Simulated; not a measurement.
# Ta2O5, PBE with spin-orbit coupling: a self-consistent calculation at fixed positions

Program: an electronic-structure code (development build), plane waves with its own PAW datasets. The cell is strained, with displaced atoms. It was generated, and needn't be a real material.

## Input

Lengths are in Å, energies in eV and positions fractional. Keys for the starting density, mixing and convergence are left out.

```yaml
crystal:
  lattice:
    - [2.66033964, 2.39117913, -0.005093]
    - [2.65689373, -2.38734742, -0.01319774]
    - [1.87988581, -0.0082499, -5.63880396]
  atoms:
    - { symbol: Ta, position: [0.2312485, 0.23272804, 0.73639069] }
    - { symbol: Ta, position: [0.78256068, 0.7883761, 0.28740759] }
    - { symbol: O, position: [0.37138887, 0.0466106, 0.04575539] }
    - { symbol: O, position: [0.96955293, 0.6318659, 0.93500832] }
    - { symbol: O, position: [0.75794387, 0.41168304, 0.67424586] }
    - { symbol: O, position: [0.59806878, 0.21991612, 0.33596838] }
    - { symbol: O, position: [0.17014082, 0.80453909, 0.50087847] }
kpoints:
  mp_grid: { grid: [5, 5, 3], shift: [0.0, 0.0, 0.5] }
magnetization:
  noncollinear: true
  spin_orbit: true
scf:
  occupations: { method: fermi_dirac }
hamiltonian:
  pseudopotentials: { kind: paw_fr }
  xc: pbe
basis:
  ecutwfc: 420
```

## Result

- Free energy: -22747.7463 eV per cell, -3249.6780 eV per atom (its zero depends on the PAW datasets)
- Energy extrapolated to zero smearing: -22747.7451 eV per cell
- Valence electrons: 56
- k-points at the start of the run: 38
- Spin: spinor wavefunctions, with every site's spin moment under 0.01 μB

Electrons near each atom are the smooth valence density's integral over a sphere (radii in Å: Ta 1.40, O 0.95). The spheres may overlap, only waves up to 11 Å⁻¹ are summed, and the values aren't ionic charges.

| Atom | Electrons |
|---|---|
| Ta 1 | 11.78 |
| Ta 2 | 11.92 |
| O 3 | 5.71 |
| O 4 | 5.68 |
| O 5 | 5.91 |
| O 6 | 6.01 |
| O 7 | 5.77 |

Long-wave Fourier components of the smooth valence density, as its integral over the cell times exp(-iG·r), in electrons:

| h k l | d, Å | Re | Im |
|---|---|---|---|
| 0 0 1 | 5.632 | -3.63 | 1.11 |
| 1 0 0 | 3.471 | 2.40 | 0.69 |
| 0 1 0 | 3.463 | 2.33 | -0.74 |
| 0 1 1 | 3.294 | 10.8 | -7.85 |
| 1 0 1 | 3.293 | 10.8 | 2.80 |
| 0 0 2 | 2.816 | -4.76 | 2.78 |
| 1 0 -1 | 2.704 | -7.97 | -7.73 |
| 0 1 -1 | 2.695 | -7.16 | 6.95 |
| 1 1 1 | 2.635 | -2.40 | -1.55 |
| 1 1 0 | 2.519 | -8.75 | 2.26 |
| 0 1 2 | 2.470 | -1.58 | 8.29 |
| 1 0 2 | 2.465 | -1.98 | -6.59 |
| 1 -1 0 | 2.389 | -1.46 | -14.9 |
| 1 1 2 | 2.273 | -3.88 | -1.57 |

This state isn't known to be the ground state.
